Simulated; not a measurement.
# Ti2Cd2, PBE: a self-consistent calculation at fixed positions

Program: an electronic-structure code (development build), plane waves with its own PAW datasets. The cell is strained, with displaced atoms. It was generated, and needn't be a real material.

## Input

Lengths are in Å, energies in eV and positions fractional. Keys for the starting density, mixing and convergence are left out.

```yaml
crystal:
  lattice:
    - [2.87375, 0.005106, 0.038232]
    - [0.005106, 2.864917, 0.042644]
    - [0.117883, 0.131486, 8.861358]
  atoms:
    - { symbol: Ti, position: [0.002988, 0.514925, 0.607786] }
    - { symbol: Ti, position: [0.510614, 0.99541, 0.391501] }
    - { symbol: Cd, position: [0.000759, 0.50611, 0.136224] }
    - { symbol: Cd, position: [0.496895, 0.995592, 0.866065] }
kpoints:
  mp_grid: { grid: [6, 6, 2], shift: [0.0, 0.5, 0.5] }
magnetization:
  spin_polarized: false
scf:
  occupations: { method: fermi_dirac }
  lower_state_search: "off"
hamiltonian:
  pseudopotentials: { kind: paw }
  xc: pbe
basis:
  ecutwfc: 420
```

## Result

- Free energy: -21508.4206 eV per cell, -5377.1051 eV per atom (its zero depends on the PAW datasets)
- Energy extrapolated to zero smearing: -21508.3751 eV per cell
- Valence electrons: 64
- k-points at the start of the run: 36
- Spin: not polarised

Electrons near each atom are the smooth valence density's integral over a sphere (radii in Å: Ti 1.40, Cd 1.40). The spheres may overlap, only waves up to 11 Å⁻¹ are summed, and the values aren't ionic charges.

| Atom | Electrons |
|---|---|
| Ti 1 | 10.94 |
| Ti 2 | 10.95 |
| Cd 3 | 18.89 |
| Cd 4 | 18.88 |

Long-wave Fourier components of the smooth valence density, as its integral over the cell times exp(-iG·r), in electrons:

| h k l | d, Å | Re | Im |
|---|---|---|---|
| 0 0 1 | 8.856 | 7.59 | -0.22 |
| 0 0 2 | 4.428 | -0.12 | 0.08 |
| 0 0 3 | 2.952 | -15.7 | 0.52 |
| 1 0 0 | 2.873 | 0.01 | 0.02 |
| 0 1 0 | 2.864 | 0.03 | 1.72 |
| 1 0 1 | 2.754 | 0.34 | -11.0 |
| 0 1 1 | 2.749 | -0.03 | 10.4 |
| 1 0 -1 | 2.712 | -0.66 | 9.99 |
| 0 1 -1 | 2.702 | 0.30 | -10.5 |
| 1 0 2 | 2.440 | -0.60 | -34.2 |
| 0 1 2 | 2.438 | 0.78 | 34.3 |
| 1 0 -2 | 2.381 | 0.06 | 33.6 |
| 0 1 -2 | 2.373 | -0.21 | -33.3 |
| 0 0 4 | 2.214 | -29.8 | 0.49 |

This state isn't known to be the ground state.
